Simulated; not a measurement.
# Se4SnHgCu2, r2SCAN: a self-consistent calculation at fixed positions

Program: an electronic-structure code (development build), plane waves with its own PAW datasets. The cell is a known structure type with other elements put in, then strained and with its atoms displaced. It was generated, and needn't be a real material.

## Input

Lengths are in Å, energies in eV and positions fractional. Keys for the starting density, mixing and convergence are left out.

```yaml
crystal:
  lattice:
    - [-0.126934, 5.888005, -0.053157]
    - [5.818985, -0.126934, 0.009191]
    - [2.837196, 2.931599, -5.88137]
  atoms:
    - { symbol: Se, position: [0.40027, 0.397806, 0.735734] }
    - { symbol: Se, position: [0.600427, 0.141785, 0.263919] }
    - { symbol: Se, position: [0.87277, 0.861446, 0.733997] }
    - { symbol: Se, position: [0.132745, 0.593431, 0.26718] }
    - { symbol: Sn, position: [0.501125, 0.496134, 0.996155] }
    - { symbol: Hg, position: [0.99769, 0.008401, 0.994516] }
    - { symbol: Cu, position: [0.755132, 0.259559, 0.490522] }
    - { symbol: Cu, position: [0.252918, 0.752262, 0.498615] }
kpoints:
  mp_grid: { grid: [4, 4, 3], shift: [0.5, 0.0, 0.5] }
magnetization:
  spin_polarized: false
scf:
  occupations: { method: fermi_dirac, width: 0.0806 }
  lower_state_search: "off"
hamiltonian:
  pseudopotentials: { kind: paw }
  xc: r2scan
basis:
  ecutwfc: 500
```

## Result

- Free energy: -55043.6039 eV per cell, -6880.4505 eV per atom (its zero depends on the PAW datasets)
- Energy extrapolated to zero smearing: -55043.6029 eV per cell
- Valence electrons: 136
- k-points at the start of the run: 24
- Spin: not polarised

Electrons near each atom are the smooth valence density's integral over a sphere (radii in Å: Se 1.40, Sn 1.40, Hg 1.40, Cu 1.40). The spheres may overlap, only waves up to 11 Å⁻¹ are summed, and the values aren't ionic charges.

| Atom | Electrons |
|---|---|
| Se 1 | 15.20 |
| Se 2 | 15.13 |
| Se 3 | 15.16 |
| Se 4 | 15.13 |
| Sn 5 | 12.46 |
| Hg 6 | 18.56 |
| Cu 7 | 18.49 |
| Cu 8 | 18.47 |

Long-wave Fourier components of the smooth valence density, as the integral over the cell of the density times exp(-iG·r), in electrons:

| h k l | d, Å | Re | Im |
|---|---|---|---|
| 0 0 1 | 5.859 | -11.5 | -0.34 |
| 1 0 1 | 5.295 | 2.37 | 1.09 |
| 1 0 0 | 5.221 | 2.42 | 0.03 |
| 0 1 0 | 5.214 | -0.20 | -1.92 |
| 0 1 1 | 5.204 | 0.73 | -0.42 |
| 1 -1 0 | 4.228 | -6.54 | -0.95 |
| 1 1 1 | 4.049 | -6.94 | 1.48 |
| 1 -1 1 | 3.452 | 54.5 | 49.2 |
| 1 -1 -1 | 3.405 | 52.4 | -46.7 |
| 1 1 2 | 3.347 | 52.6 | -44.6 |
| 1 1 0 | 3.315 | 52.5 | 43.3 |
| 1 0 2 | 3.281 | 7.40 | 0.99 |
| 0 1 -1 | 3.246 | 11.1 | -1.95 |
| 0 1 2 | 3.239 | 10.3 | -0.28 |

This state isn't known to be the ground state.
